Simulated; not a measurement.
# SnI2NLi6, PBE: a self-consistent calculation at fixed positions

Program: an electronic-structure code (development build), plane waves with its own PAW datasets. The cell is disordered. It was generated, and needn't be a real material.

## Input

Lengths are in Å, energies in eV and positions fractional. Keys for the starting density, mixing and convergence are left out.

```yaml
crystal:
  lattice:
    - [6.410887, 0.007832, -0.068597]
    - [-0.458917, 6.095917, 0.28287]
    - [-0.402688, -1.006449, 5.529227]
  atoms:
    - { symbol: Sn, position: [0.145138, 0.005034, 0.270529] }
    - { symbol: I, position: [0.7227, 0.836373, 0.047198] }
    - { symbol: I, position: [0.284298, 0.652049, 0.930129] }
    - { symbol: "N", position: [0.363288, 0.888492, 0.613869] }
    - { symbol: Li, position: [0.555938, 0.522594, 0.347925] }
    - { symbol: Li, position: [0.440772, 0.176615, 0.962119] }
    - { symbol: Li, position: [0.055615, 0.251227, 0.71209] }
    - { symbol: Li, position: [0.978401, 0.421024, 0.186167] }
    - { symbol: Li, position: [0.652859, 0.111018, 0.490142] }
    - { symbol: Li, position: [0.922414, 0.760435, 0.602175] }
kpoints:
  mp_grid: { grid: [3, 3, 3], shift: [0.0, 0.5, 0.5] }
magnetization:
  spin_polarized: false
scf:
  occupations: { method: fermi_dirac }
  lower_state_search: "off"
hamiltonian:
  pseudopotentials: { kind: paw }
  xc: pbe
basis:
  ecutwfc: 420
```

## Result

- Free energy: -22660.8169 eV per cell, -2266.0817 eV per atom (its zero depends on the PAW datasets)
- Energy extrapolated to zero smearing: -22660.7503 eV per cell
- Valence electrons: 71
- k-points at the start of the run: 14
- Spin: not polarised

Electrons near each atom are the smooth valence density's integral over a sphere (radii in Å: Sn 1.40, I 1.40, N 1.02, Li 1.40). The spheres may overlap, only waves up to 11 Å⁻¹ are summed, and the values aren't ionic charges.

| Atom | Electrons |
|---|---|
| Sn 1 | 12.19 |
| I 2 | 15.15 |
| I 3 | 15.14 |
| N 4 | 4.43 |
| Li 5 | 2.45 |
| Li 6 | 2.54 |
| Li 7 | 2.53 |
| Li 8 | 2.50 |
| Li 9 | 2.53 |
| Li 10 | 2.48 |

Long-wave Fourier components of the smooth valence density, as its integral over the cell times exp(-iG·r), in electrons:

| h k l | d, Å | Re | Im |
|---|---|---|---|
| 1 0 0 | 6.366 | -0.41 | -10.4 |
| 0 1 0 | 6.048 | 13.1 | 22.4 |
| 0 0 1 | 5.565 | 18.5 | -6.65 |
| 1 -1 0 | 4.585 | 3.21 | 8.42 |
| 0 1 -1 | 4.399 | -1.63 | 25.6 |
| 1 0 -1 | 4.396 | -8.47 | 7.01 |
| 1 1 0 | 4.208 | 2.92 | -1.85 |
| 1 0 1 | 4.010 | 0.32 | -5.42 |
| 0 1 1 | 3.846 | -7.11 | 5.86 |
| 1 1 -1 | 3.638 | 3.11 | 9.94 |
| 1 -1 1 | 3.601 | -5.53 | 2.49 |
| 1 -1 -1 | 3.479 | 10.4 | 27.6 |
| 2 0 0 | 3.183 | -15.9 | -4.73 |
| 1 1 1 | 3.132 | -9.98 | 10.1 |

This state isn't known to be the ground state.
